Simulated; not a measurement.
# Ge4Rh4Tb4, PBE: a self-consistent calculation at fixed positions

Program: an electronic-structure code (development build), plane waves with its own PAW datasets. The cell is a slab in vacuum. It was generated, and needn't be a real material.

## Input

Lengths are in Å, energies in eV and positions fractional. Keys for the starting density, mixing and convergence are left out.

```yaml
crystal:
  lattice:
    - [7.552566, 0.0, 0.0]
    - [0.031849, -4.362599, 0.0]
    - [0.0, 0.0, 15.533853]
  atoms:
    - { symbol: Ge, position: [0.565447, 0.276124, 0.345506] }
    - { symbol: Ge, position: [0.042408, 0.772783, 0.257579] }
    - { symbol: Ge, position: [0.947419, 0.299668, 0.120211] }
    - { symbol: Ge, position: [0.435658, 0.753055, 0.036466] }
    - { symbol: Rh, position: [0.610137, 0.260689, 0.047368] }
    - { symbol: Rh, position: [0.11954, 0.772064, 0.095055] }
    - { symbol: Rh, position: [0.873969, 0.259794, 0.274208] }
    - { symbol: Rh, position: [0.383182, 0.769692, 0.321661] }
    - { symbol: Tb, position: [0.213693, 0.253696, 0.409586] }
    - { symbol: Tb, position: [0.711217, 0.730424, 0.195189] }
    - { symbol: Tb, position: [0.287497, 0.244119, 0.17935] }
    - { symbol: Tb, position: [0.813863, 0.747366, 0.404357] }
kpoints:
  mp_grid: { grid: [3, 4, 1], shift: [0.5, 0.0, 0.0] }
magnetization:
  spin_polarized: false
scf:
  occupations: { method: fermi_dirac }
  lower_state_search: "off"
hamiltonian:
  pseudopotentials: { kind: paw }
  xc: pbe
basis:
  ecutwfc: 420
```

## Result

- Free energy: -82550.1499 eV per cell, -6879.1792 eV per atom (its zero depends on the PAW datasets)
- Energy extrapolated to zero smearing: -82548.4621 eV per cell
- Valence electrons: 200
- k-points at the start of the run: 7
- Spin: not polarised

Electrons near each atom are the smooth valence density's integral over a sphere (radii in Å: Ge 1.40, Rh 1.40, Tb 1.40). The spheres may overlap, only waves up to 11 Å⁻¹ are summed, and the values aren't ionic charges.

| Atom | Electrons |
|---|---|
| Ge 1 | 13.06 |
| Ge 2 | 13.21 |
| Ge 3 | 13.11 |
| Ge 4 | 12.83 |
| Rh 5 | 16.04 |
| Rh 6 | 16.30 |
| Rh 7 | 16.55 |
| Rh 8 | 16.22 |
| Tb 9 | 16.89 |
| Tb 10 | 17.02 |
| Tb 11 | 16.95 |
| Tb 12 | 16.90 |

Long-wave Fourier components of the smooth valence density, as the integral over the cell of the density times exp(-iG·r), in electrons:

| h k l | d, Å | Re | Im |
|---|---|---|---|
| 0 0 1 | 15.534 | 18.4 | -138 |
| 0 0 2 | 7.767 | -22.3 | -4.17 |
| 1 0 0 | 7.552 | 2.11 | -0.11 |
| 1 0 1 | 6.792 | -5.26 | -11.5 |
| 1 0 -1 | 6.792 | -8.49 | 8.34 |
| 1 0 2 | 5.415 | -20.3 | -16.5 |
| 1 0 -2 | 5.415 | -12.9 | 4.87 |
| 0 0 3 | 5.178 | 18.9 | -36.0 |
| 0 1 0 | 4.363 | -3.62 | 0.24 |
| 1 0 3 | 4.271 | -39.5 | 9.08 |
| 1 0 -3 | 4.271 | -20.0 | -1.49 |
| 0 1 1 | 4.200 | -0.91 | 4.62 |
| 0 1 -1 | 4.200 | -1.47 | -0.01 |
| 0 0 4 | 3.884 | -18.3 | -13.1 |

This state isn't known to be the ground state. Spin polarisation was switched off, and a magnetic state may lie much lower.
